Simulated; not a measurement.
# Pb2Br2F2, PBE: a self-consistent calculation at fixed positions

Program: an electronic-structure code (development build), plane waves with its own PAW datasets. The cell is strained, with displaced atoms. It was generated, and needn't be a real material.

## Input

Lengths are in Å, energies in eV and positions fractional. Keys for the starting density, mixing and convergence are left out.

```yaml
crystal:
  lattice:
    - [4.196235, 0.004739, -0.012975]
    - [0.004739, 4.216448, -0.041558]
    - [-0.023561, -0.07546, 7.593458]
  atoms:
    - { symbol: Pb, position: [0.998032, 0.523266, 0.179311] }
    - { symbol: Pb, position: [0.516864, 0.987008, 0.804618] }
    - { symbol: Br, position: [0.981538, 0.496171, 0.647776] }
    - { symbol: Br, position: [0.562536, 0.995389, 0.360642] }
    - { symbol: F, position: [0.524785, 0.51142, 0.991578] }
    - { symbol: F, position: [0.026191, 0.997189, 0.002476] }
kpoints:
  mp_grid: { grid: [4, 4, 3], shift: [0.5, 0.0, 0.5] }
magnetization:
  spin_polarized: false
scf:
  occupations: { method: fermi_dirac }
  lower_state_search: "off"
hamiltonian:
  pseudopotentials: { kind: paw }
  xc: pbe
basis:
  ecutwfc: 420
```

## Result

- Free energy: -31000.1683 eV per cell, -5166.6947 eV per atom (its zero depends on the PAW datasets)
- Energy extrapolated to zero smearing: -31000.1683 eV per cell
- Valence electrons: 56
- k-points at the start of the run: 24
- Spin: not polarised

Electrons near each atom are the smooth valence density's integral over a sphere (radii in Å: Pb 1.40, Br 1.40, F 0.96). The spheres may overlap, only waves up to 11 Å⁻¹ are summed, and the values aren't ionic charges.

| Atom | Electrons |
|---|---|
| Pb 1 | 11.76 |
| Pb 2 | 11.75 |
| Br 3 | 6.07 |
| Br 4 | 6.07 |
| F 5 | 6.68 |
| F 6 | 6.68 |

Long-wave Fourier components of the smooth valence density, as its integral over the cell times exp(-iG·r), in electrons:

| h k l | d, Å | Re | Im |
|---|---|---|---|
| 0 0 1 | 7.592 | 15.3 | 0.92 |
| 0 1 0 | 4.216 | 0.09 | 2.78 |
| 1 0 0 | 4.196 | 0.36 | 3.32 |
| 0 0 2 | 3.796 | -2.61 | -0.72 |
| 0 1 -1 | 3.717 | -1.57 | -8.37 |
| 1 0 -1 | 3.682 | 0.90 | 9.82 |
| 1 0 1 | 3.663 | 0.76 | -11.7 |
| 0 1 1 | 3.655 | -0.31 | 10.9 |
| 1 1 0 | 2.977 | -9.39 | -0.26 |
| 1 -1 0 | 2.971 | -9.05 | -0.33 |
| 0 1 -2 | 2.849 | -0.97 | -14.8 |
| 1 0 -2 | 2.824 | 1.89 | 14.3 |
| 1 0 2 | 2.807 | -0.51 | -16.0 |
| 0 1 2 | 2.794 | -0.46 | 13.2 |

This state isn't known to be the ground state.
